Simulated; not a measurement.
# GeS4SrLi2, a composed functional: a self-consistent calculation at fixed positions

Program: an electronic-structure code (development build), plane waves with its own PAW datasets. The cell matches entry 1550651 of the Crystallography Open Database, at 0.985 times its volume per atom.

## Input

Lengths are in Å, energies in eV and positions fractional. Keys for the starting density, mixing and convergence are left out.

```yaml
crystal:
  lattice:
    - [-3.254932, 3.254932, 3.856463]
    - [3.254932, -3.254932, 3.856463]
    - [3.254932, 3.254932, -3.856463]
  atoms:
    - { symbol: Ge, position: [0.5, 0.5, 0.0] }
    - { symbol: S, position: [0.14205, 0.53335, 0.0] }
    - { symbol: S, position: [0.46665, 0.46665, 0.6087] }
    - { symbol: S, position: [0.53335, 0.14205, 0.0] }
    - { symbol: S, position: [0.85795, 0.85795, 0.3913] }
    - { symbol: Sr, position: [0.0, 0.0, 0.0] }
    - { symbol: Li, position: [0.75, 0.25, 0.5] }
    - { symbol: Li, position: [0.25, 0.75, 0.5] }
kpoints:
  mp_grid: { grid: [2, 2, 2], shift: [0, 0, 0] }
magnetization:
  spin_polarized: false
scf:
  occupations: { method: cold, width: 0.2078 }
hamiltonian:
  pseudopotentials: { kind: paw }
  xc:
    exchange: pbe
    correlation: pbe
    exx: { coeff: 0.387, omega: 0.124 }
basis:
  ecutwfc: 420
```

## Result

The hybrid ran on the mesh above. Its free energy and density were then corrected to a 4×4×4 mesh, by adding the change that a PBE run showed between the two meshes.

- Free energy: -11876.9266 eV per cell, -1484.6158 eV per atom (its zero depends on the PAW datasets)
- Valence electrons: 54
- k-points at the start of the run: 4
- Spin: not polarised

Electrons near each atom are the smooth valence density's integral over a sphere (radii in Å: Ge 1.40, S 1.32, Sr 1.40, Li 1.40). The spheres may overlap, only waves up to 11 Å⁻¹ are summed, and the values aren't ionic charges.

| Atom | Electrons |
|---|---|
| Ge 1 | 13.47 |
| S 2 | 5.46 |
| S 3 | 5.46 |
| S 4 | 5.46 |
| S 5 | 5.46 |
| Sr 6 | 7.98 |
| Li 7 | 2.86 |
| Li 8 | 2.86 |

Long-wave Fourier components of the smooth valence density, as its integral over the cell times exp(-iG·r), in electrons:

| h k l | d, Å | Re | Im |
|---|---|---|---|
| 0 1 -1 | 4.975 | -7.90 | 0.00 |
| 1 0 0 | 4.975 | -7.90 | 0.00 |
| 0 1 0 | 4.975 | -7.90 | 0.00 |
| 1 0 -1 | 4.975 | -7.90 | 0.00 |
| 0 0 1 | 4.603 | 15.6 | 0.00 |
| 1 -1 0 | 4.603 | 15.6 | 0.00 |
| 1 1 -1 | 3.857 | 5.65 | 0.00 |
| 1 -1 1 | 3.255 | 9.37 | 0.00 |
| 1 -1 -1 | 3.255 | 9.37 | 0.00 |
| 1 1 0 | 2.956 | 17.2 | 8.34 |
| 0 2 -1 | 2.956 | 17.2 | -8.34 |
| 1 1 -2 | 2.956 | 17.2 | 8.34 |
| 2 0 -1 | 2.956 | 17.2 | -8.34 |
| 1 0 1 | 2.724 | -3.73 | -4.63 |

This state isn't known to be the ground state.
